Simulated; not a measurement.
# Lu2V4, RPBE: a self-consistent calculation at fixed positions

Program: an electronic-structure code (development build), plane waves with its own PAW datasets. The cell is a known structure type with other elements put in, at an estimated volume. It was generated, and needn't be a real material.

## Input

Lengths are in Å, energies in eV and positions fractional. Keys for the starting density, mixing and convergence are left out.

```yaml
crystal:
  lattice:
    - [-2.41771644, 2.63432376, 3.60526467]
    - [4.83543288, 0.0, 0.0]
    - [2.41771644, 2.63432376, -3.60526467]
  atoms:
    - { symbol: Lu, position: [0.3845, 0.1345, 0.1155] }
    - { symbol: Lu, position: [0.6155, 0.8655, 0.8845] }
    - { symbol: V, position: [0.0, 0.0, 0.5] }
    - { symbol: V, position: [0.0, 0.5, 0.5] }
    - { symbol: V, position: [0.5, 0.5, 0.5] }
    - { symbol: V, position: [0.0, 0.5, 0.0] }
kpoints:
  mp_grid: { grid: [4, 5, 4], shift: [0.0, 0.5, 0.0] }
magnetization:
  spin_polarized: false
scf:
  occupations: { method: gaussian, width: 0.0125 }
  lower_state_search: "off"
hamiltonian:
  pseudopotentials: { kind: paw }
  xc: rpbe
basis:
  ecutwfc: 420
```

## Result

- Free energy: -41153.4679 eV per cell, -6858.9113 eV per atom (its zero depends on the PAW datasets)
- Energy extrapolated to zero smearing: -41153.4676 eV per cell
- Valence electrons: 102
- k-points at the start of the run: 27
- Spin: not polarised

Electrons near each atom are the smooth valence density's integral over a sphere (radii in Å: Lu 1.40, V 1.40). The spheres may overlap, only waves up to 11 Å⁻¹ are summed, and the values aren't ionic charges.

| Atom | Electrons |
|---|---|
| Lu 1 | 23.31 |
| Lu 2 | 23.31 |
| V 3 | 12.70 |
| V 4 | 12.69 |
| V 5 | 12.61 |
| V 6 | 12.61 |

Long-wave Fourier components of the smooth valence density, as its integral over the cell times exp(-iG·r), in electrons:

| h k l | d, Å | Re | Im |
|---|---|---|---|
| 0 0 1 | 4.254 | 9.89 | 0.00 |
| 1 0 0 | 4.254 | -9.89 | 0.00 |
| 0 1 0 | 4.016 | 6.39 | 0.00 |
| 1 -1 -1 | 4.016 | 6.38 | 0.00 |
| 1 0 -1 | 3.605 | -4.54 | 0.00 |
| 1 0 1 | 2.634 | -31.7 | 0.00 |
| 1 -1 -2 | 2.534 | 30.7 | 0.00 |
| 0 1 -1 | 2.534 | 30.6 | 0.00 |
| 1 1 0 | 2.534 | -30.6 | 0.00 |
| 2 -1 -1 | 2.534 | -30.7 | 0.00 |
| 1 -2 -1 | 2.418 | 29.8 | 0.00 |
| 0 1 2 | 2.203 | -30.9 | 0.00 |
| 1 1 1 | 2.203 | -30.9 | 0.00 |
| 1 -1 1 | 2.203 | -30.9 | 0.00 |

This state isn't known to be the ground state.
